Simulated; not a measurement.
# Li2P2H4O4, PBE: a self-consistent calculation at fixed positions

Program: an electronic-structure code (development build), plane waves with its own PAW datasets. The cell is strained, with displaced atoms. It was generated, and needn't be a real material.

## Input

Lengths are in Å, energies in eV and positions fractional. Keys for the starting density, mixing and convergence are left out.

```yaml
crystal:
  lattice:
    - [0.161029, 5.186353, 0.059802]
    - [4.463819, -2.451336, -0.121857]
    - [2.113705, -0.007809, -6.185]
  atoms:
    - { symbol: Li, position: [0.302887, 0.037221, 0.979598] }
    - { symbol: Li, position: [0.747153, 0.040793, 0.987979] }
    - { symbol: P, position: [0.814048, 0.666562, 0.700241] }
    - { symbol: P, position: [0.201523, 0.369856, 0.254055] }
    - { symbol: H, position: [0.682493, 0.717672, 0.572155] }
    - { symbol: H, position: [0.982496, 0.279568, 0.407513] }
    - { symbol: H, position: [0.348601, 0.317362, 0.444919] }
    - { symbol: H, position: [0.041671, 0.704781, 0.578424] }
    - { symbol: O, position: [0.898692, 0.822023, 0.852554] }
    - { symbol: O, position: [0.081443, 0.173209, 0.144234] }
    - { symbol: O, position: [0.666587, 0.293742, 0.841539] }
    - { symbol: O, position: [0.325325, 0.688668, 0.185501] }
kpoints:
  mp_grid: { grid: [4, 4, 3], shift: [0.0, 0.5, 0.0] }
magnetization:
  spin_polarized: false
scf:
  occupations: { method: fermi_dirac }
  lower_state_search: "off"
hamiltonian:
  pseudopotentials: { kind: paw }
  xc: pbe
total_charge: -1
basis:
  ecutwfc: 420
```

## Result

- Free energy: -4249.1313 eV per cell, -354.0943 eV per atom (its zero depends on the PAW datasets)
- Energy extrapolated to zero smearing: -4249.0945 eV per cell
- Valence electrons: 45
- k-points at the start of the run: 24
- Spin: not polarised

Electrons near each atom are the smooth valence density's integral over a sphere (radii in Å: Li 1.40, P 1.39, H 0.66, O 0.95). The spheres may overlap, only waves up to 11 Å⁻¹ are summed, and the values aren't ionic charges.

| Atom | Electrons |
|---|---|
| Li 1 | 3.81 |
| Li 2 | 4.55 |
| P 3 | 8.37 |
| P 4 | 10.00 |
| H 5 | 1.05 |
| H 6 | 0.89 |
| H 7 | 0.75 |
| H 8 | 0.85 |
| O 9 | 6.04 |
| O 10 | 6.15 |
| O 11 | 5.91 |
| O 12 | 6.12 |

Long-wave Fourier components of the smooth valence density, as its integral over the cell times exp(-iG·r), in electrons:

| h k l | d, Å | Re | Im |
|---|---|---|---|
| 0 0 1 | 6.140 | 12.7 | 0.02 |
| 1 0 0 | 4.563 | 6.00 | 0.39 |
| 1 -1 0 | 4.300 | 5.16 | 0.91 |
| 0 1 0 | 4.263 | 1.36 | -0.92 |
| 0 1 1 | 4.251 | 2.50 | -1.00 |
| 1 0 1 | 3.983 | -16.3 | 0.27 |
| 1 -1 -1 | 3.894 | -15.7 | -0.17 |
| 1 0 -1 | 3.408 | 17.0 | 0.81 |
| 1 -1 1 | 3.240 | 13.7 | 0.48 |
| 0 0 2 | 3.070 | -5.21 | 0.72 |
| 0 1 -1 | 3.046 | 8.55 | -3.36 |
| 0 1 2 | 3.033 | 8.29 | -1.02 |
| 1 -1 -2 | 2.764 | -7.92 | -0.37 |
| 1 0 2 | 2.762 | -9.89 | 0.05 |

This state isn't known to be the ground state.
